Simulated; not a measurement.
# Cu4La4Mg2, PBE: a self-consistent calculation at fixed positions

Program: an electronic-structure code (development build), plane waves with its own PAW datasets. The cell is strained, with displaced atoms. It was generated, and needn't be a real material.

## Input

Lengths are in Å, energies in eV and positions fractional. Keys for the starting density, mixing and convergence are left out.

```yaml
crystal:
  lattice:
    - [7.818394, -0.132002, -0.094652]
    - [-0.132002, 8.130779, -0.027153]
    - [-0.047358, -0.013586, 3.933275]
  atoms:
    - { symbol: Cu, position: [0.375117, 0.885266, 0.994699] }
    - { symbol: Cu, position: [0.117573, 0.382294, 0.002831] }
    - { symbol: Cu, position: [0.616468, 0.120182, 0.004636] }
    - { symbol: Cu, position: [0.88963, 0.615846, 0.989569] }
    - { symbol: La, position: [0.171198, 0.671737, 0.507168] }
    - { symbol: La, position: [0.32152, 0.176627, 0.494122] }
    - { symbol: La, position: [0.820737, 0.3228, 0.520017] }
    - { symbol: La, position: [0.676128, 0.825566, 0.500681] }
    - { symbol: Mg, position: [0.003162, 0.999707, 0.999971] }
    - { symbol: Mg, position: [0.502893, 0.510214, 0.997749] }
kpoints:
  mp_grid: { grid: [3, 3, 5], shift: [0.5, 0.5, 0.0] }
magnetization:
  spin_polarized: false
scf:
  occupations: { method: fermi_dirac }
  lower_state_search: "off"
hamiltonian:
  pseudopotentials: { kind: paw }
  xc: pbe
basis:
  ecutwfc: 420
```

## Result

- Free energy: -55350.7014 eV per cell, -5535.0701 eV per atom (its zero depends on the PAW datasets)
- Energy extrapolated to zero smearing: -55350.5376 eV per cell
- Valence electrons: 140
- k-points at the start of the run: 23
- Spin: not polarised

Electrons near each atom are the smooth valence density's integral over a sphere (radii in Å: Cu 1.40, La 1.40, Mg 1.40). The spheres may overlap, only waves up to 11 Å⁻¹ are summed, and the values aren't ionic charges.

| Atom | Electrons |
|---|---|
| Cu 1 | 18.45 |
| Cu 2 | 18.46 |
| Cu 3 | 18.46 |
| Cu 4 | 18.47 |
| La 5 | 8.25 |
| La 6 | 8.24 |
| La 7 | 8.23 |
| La 8 | 8.23 |
| Mg 9 | 8.87 |
| Mg 10 | 8.86 |

Long-wave Fourier components of the smooth valence density, as its integral over the cell times exp(-iG·r), in electrons:

| h k l | d, Å | Re | Im |
|---|---|---|---|
| 0 1 0 | 8.127 | -0.20 | -0.21 |
| 1 0 0 | 7.814 | 1.26 | -1.19 |
| 1 -1 0 | 5.729 | -28.0 | -1.19 |
| 1 1 0 | 5.541 | -26.4 | 0.07 |
| 0 2 0 | 4.064 | 8.25 | -1.22 |
| 0 0 1 | 3.932 | 57.1 | 1.78 |
| 2 0 0 | 3.907 | 8.17 | -1.16 |
| 1 -2 0 | 3.655 | -26.4 | -1.67 |
| 2 -1 0 | 3.568 | 25.0 | -0.24 |
| 1 2 0 | 3.557 | 27.3 | 0.02 |
| 0 1 -1 | 3.550 | 1.34 | 1.10 |
| 1 0 -1 | 3.547 | 1.51 | -2.13 |
| 0 1 1 | 3.530 | -1.36 | -1.05 |
| 1 0 1 | 3.479 | 0.04 | -0.31 |

This state isn't known to be the ground state.
